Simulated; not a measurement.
# ZrRh, PBE: a self-consistent calculation at fixed positions

Program: an electronic-structure code (development build), plane waves with its own PAW datasets. The cell matches entry 1523579 of the Crystallography Open Database, at 1.039 times its volume per atom.

## Input

Lengths are in Å, energies in eV and positions fractional. Keys for the starting density, mixing and convergence are left out.

```yaml
crystal:
  lattice:
    - [3.337173, 0.0, 0.0]
    - [0.0, 3.337173, 0.0]
    - [0.0, 0.0, 3.337173]
  atoms:
    - { symbol: Zr, position: [0.5, 0.5, 0.5] }
    - { symbol: Rh, position: [0.0, 0.0, 0.0] }
kpoints:
  mp_grid: { grid: [5, 5, 5], shift: [0.0, 0.0, 0.0] }
magnetization:
  spin_polarized: false
scf:
  occupations: { method: fermi_dirac }
  lower_state_search: "off"
hamiltonian:
  pseudopotentials: { kind: paw }
  xc: pbe
basis:
  ecutwfc: 420
```

## Result

- Free energy: -10588.2166 eV per cell, -5294.1083 eV per atom (its zero depends on the PAW datasets)
- Energy extrapolated to zero smearing: -10588.1656 eV per cell
- Valence electrons: 29
- k-points at the start of the run: 10
- Spin: not polarised

Electrons near each atom are the smooth valence density's integral over a sphere (radii in Å: Zr 1.40, Rh 1.40). The spheres may overlap, only waves up to 11 Å⁻¹ are summed, and the values aren't ionic charges.

| Atom | Electrons |
|---|---|
| Zr 1 | 10.01 |
| Rh 2 | 16.26 |

Long-wave Fourier components of the smooth valence density, as its integral over the cell times exp(-iG·r), in electrons:

| h k l | d, Å | Re | Im |
|---|---|---|---|
| 0 0 1 | 3.337 | 5.04 | 0.00 |
| 0 1 0 | 3.337 | 5.04 | 0.00 |
| 1 0 0 | 3.337 | 5.04 | 0.00 |
| 0 1 1 | 2.360 | 12.6 | 0.00 |
| 0 1 -1 | 2.360 | 12.6 | 0.00 |
| 1 0 1 | 2.360 | 12.6 | 0.00 |
| 1 0 -1 | 2.360 | 12.6 | 0.00 |
| 1 1 0 | 2.360 | 12.6 | 0.00 |
| 1 -1 0 | 2.360 | 12.6 | 0.00 |
| 1 1 1 | 1.927 | 3.26 | 0.00 |
| 1 1 -1 | 1.927 | 3.26 | 0.00 |
| 1 -1 1 | 1.927 | 3.26 | 0.00 |
| 1 -1 -1 | 1.927 | 3.26 | 0.00 |
| 0 0 2 | 1.669 | 6.82 | 0.00 |

This state isn't known to be the ground state.
